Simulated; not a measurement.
# YNb6Sn6, PBE: a self-consistent calculation at fixed positions

Program: an electronic-structure code (development build), plane waves with its own PAW datasets. The cell is disordered. It was generated, and needn't be a real material.

## Input

Lengths are in Å, energies in eV and positions fractional. Keys for the starting density, mixing and convergence are left out.

```yaml
crystal:
  lattice:
    - [6.860707, -0.313717, -0.467773]
    - [1.18755, 5.801437, 1.190479]
    - [-0.543999, -1.349067, 6.611836]
  atoms:
    - { symbol: "Y", position: [0.305993, 0.664709, 0.896555] }
    - { symbol: Nb, position: [0.081723, 0.177078, 0.890983] }
    - { symbol: Nb, position: [0.811341, 0.506436, 0.455423] }
    - { symbol: Nb, position: [0.402746, 0.711512, 0.350714] }
    - { symbol: Nb, position: [0.086475, 0.083563, 0.310606] }
    - { symbol: Nb, position: [0.681481, 0.064295, 0.805518] }
    - { symbol: Nb, position: [0.353596, 0.321641, 0.566486] }
    - { symbol: Sn, position: [0.830473, 0.573024, 0.856514] }
    - { symbol: Sn, position: [0.64295, 0.379451, 0.096624] }
    - { symbol: Sn, position: [0.980081, 0.861094, 0.614605] }
    - { symbol: Sn, position: [0.0839, 0.507944, 0.185985] }
    - { symbol: Sn, position: [0.445157, 0.048595, 0.102404] }
    - { symbol: Sn, position: [0.799459, 0.836388, 0.159938] }
kpoints:
  mp_grid: { grid: [3, 3, 3], shift: [0.0, 0.5, 0.0] }
magnetization:
  spin_polarized: false
scf:
  occupations: { method: fermi_dirac }
  lower_state_search: "off"
hamiltonian:
  pseudopotentials: { kind: paw }
  xc: pbe
basis:
  ecutwfc: 420
```

## Result

- Free energy: -67295.9314 eV per cell, -5176.6101 eV per atom (its zero depends on the PAW datasets)
- Energy extrapolated to zero smearing: -67295.7262 eV per cell
- Valence electrons: 173
- k-points at the start of the run: 14
- Spin: not polarised

Electrons near each atom are the smooth valence density's integral over a sphere (radii in Å: Y 1.40, Nb 1.40, Sn 1.40). The spheres may overlap, only waves up to 11 Å⁻¹ are summed, and the values aren't ionic charges.

| Atom | Electrons |
|---|---|
| Y 1 | 9.13 |
| Nb 2 | 11.43 |
| Nb 3 | 11.42 |
| Nb 4 | 11.36 |
| Nb 5 | 11.48 |
| Nb 6 | 11.45 |
| Nb 7 | 11.17 |
| Sn 8 | 12.78 |
| Sn 9 | 12.72 |
| Sn 10 | 12.66 |
| Sn 11 | 12.83 |
| Sn 12 | 12.75 |
| Sn 13 | 12.78 |

Long-wave Fourier components of the smooth valence density, as its integral over the cell times exp(-iG·r), in electrons:

| h k l | d, Å | Re | Im |
|---|---|---|---|
| 1 0 0 | 6.753 | 13.1 | 8.50 |
| 0 0 1 | 6.706 | 17.7 | -13.2 |
| 0 1 0 | 5.982 | -4.55 | 2.74 |
| 1 0 -1 | 5.121 | -0.16 | 4.43 |
| 1 1 0 | 4.820 | -8.96 | 1.37 |
| 0 1 1 | 4.474 | 8.43 | -1.41 |
| 1 0 1 | 4.463 | -12.8 | 14.1 |
| 0 1 -1 | 4.454 | -0.71 | -9.91 |
| 1 -1 0 | 4.199 | 6.77 | -11.9 |
| 1 1 -1 | 4.101 | 2.43 | -5.65 |
| 1 1 1 | 3.751 | -19.8 | 3.25 |
| 1 -1 -1 | 3.709 | -19.0 | -0.57 |
| 1 -1 1 | 3.426 | -13.6 | 7.16 |
| 2 0 0 | 3.377 | -1.00 | 8.82 |

This state isn't known to be the ground state.
